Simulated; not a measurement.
# B4COCl5, r2SCAN: a self-consistent calculation at fixed positions

Program: an electronic-structure code (development build), plane waves with its own PAW datasets. The cell is a crystal's, with a point defect. It was generated, and needn't be a real material.

## Input

Lengths are in Å, energies in eV and positions fractional. Keys for the starting density, mixing and convergence are left out.

```yaml
crystal:
  lattice:
    - [5.492131, 3.128631, 2.438512]
    - [-5.469492, 3.051128, 2.487253]
    - [-0.0558, -6.225872, 2.52158]
  atoms:
    - { symbol: B, position: [0.306511, 0.301393, 0.306639] }
    - { symbol: B, position: [0.314943, 0.315081, 0.066156] }
    - { symbol: B, position: [0.068185, 0.317596, 0.318284] }
    - { symbol: B, position: [0.320619, 0.067275, 0.316566] }
    - { symbol: C, position: [0.496302, 0.503523, 0.498894] }
    - { symbol: O, position: [0.648941, 0.650889, 0.649255] }
    - { symbol: Cl, position: [0.117172, 0.121886, 0.797373] }
    - { symbol: Cl, position: [0.797575, 0.11554, 0.119049] }
    - { symbol: Cl, position: [0.538879, 0.54003, 0.083976] }
    - { symbol: Cl, position: [0.077531, 0.537883, 0.535612] }
    - { symbol: Cl, position: [0.534758, 0.078934, 0.54056] }
kpoints:
  mp_grid: { grid: [3, 3, 3], shift: [0.0, 0.5, 0.0] }
magnetization:
  spin_polarized: true
scf:
  occupations: { method: fermi_dirac }
hamiltonian:
  pseudopotentials: { kind: paw }
  xc: r2scan
basis:
  ecutwfc: 500
```

## Result

- Free energy: -6866.9809 eV per cell, -624.2710 eV per atom (its zero depends on the PAW datasets)
- Energy extrapolated to zero smearing: -6866.9809 eV per cell
- Valence electrons: 57
- k-points at the start of the run: 14
- Spin: collinear
- Total spin moment of the cell: about 1.0 μB

Electrons near each atom are the smooth valence density's integral over a sphere (radii in Å: B 1.15, C 1.06, O 0.95, Cl 1.28). The spheres may overlap, only waves up to 11 Å⁻¹ are summed, and the values aren't ionic charges. The spin moments are the program's own, from other spheres that don't overlap.

| Atom | Electrons | Spin moment, μB |
|---|---|---|
| B 1 | 4.10 | 0.01 |
| B 2 | 3.51 | 0.00 |
| B 3 | 3.41 | 0.00 |
| B 4 | 2.95 | 0.24 |
| C 5 | 5.18 | 0.01 |
| O 6 | 6.04 | 0.01 |
| Cl 7 | 6.40 | 0.00 |
| Cl 8 | 6.39 | 0.00 |
| Cl 9 | 6.40 | 0.00 |
| Cl 10 | 6.37 | 0.00 |
| Cl 11 | 6.38 | 0.04 |

Long-wave Fourier components of the smooth valence density, as its integral over the cell times exp(-iG·r), in electrons:

| h k l | d, Å | Re | Im |
|---|---|---|---|
| 0 0 1 | 5.852 | -7.46 | -1.71 |
| 0 1 0 | 5.838 | -4.66 | -10.9 |
| 1 0 0 | 5.823 | -7.34 | -1.61 |
| 1 -1 0 | 5.480 | 11.4 | 5.30 |
| 1 0 -1 | 5.436 | 3.29 | 0.08 |
| 0 1 -1 | 5.370 | 11.1 | -5.16 |
| 1 -1 -1 | 4.032 | 5.60 | 0.51 |
| 1 -1 1 | 3.969 | 10.9 | 5.77 |
| 1 1 -1 | 3.927 | 5.34 | -0.01 |
| 0 1 1 | 3.483 | -1.92 | -2.49 |
| 1 0 1 | 3.460 | 1.20 | 3.82 |
| 1 1 0 | 3.443 | -2.47 | -2.71 |
| 1 -2 0 | 3.231 | -10.0 | -2.11 |
| 2 -1 0 | 3.224 | -10.5 | 3.09 |

This state isn't known to be the ground state.
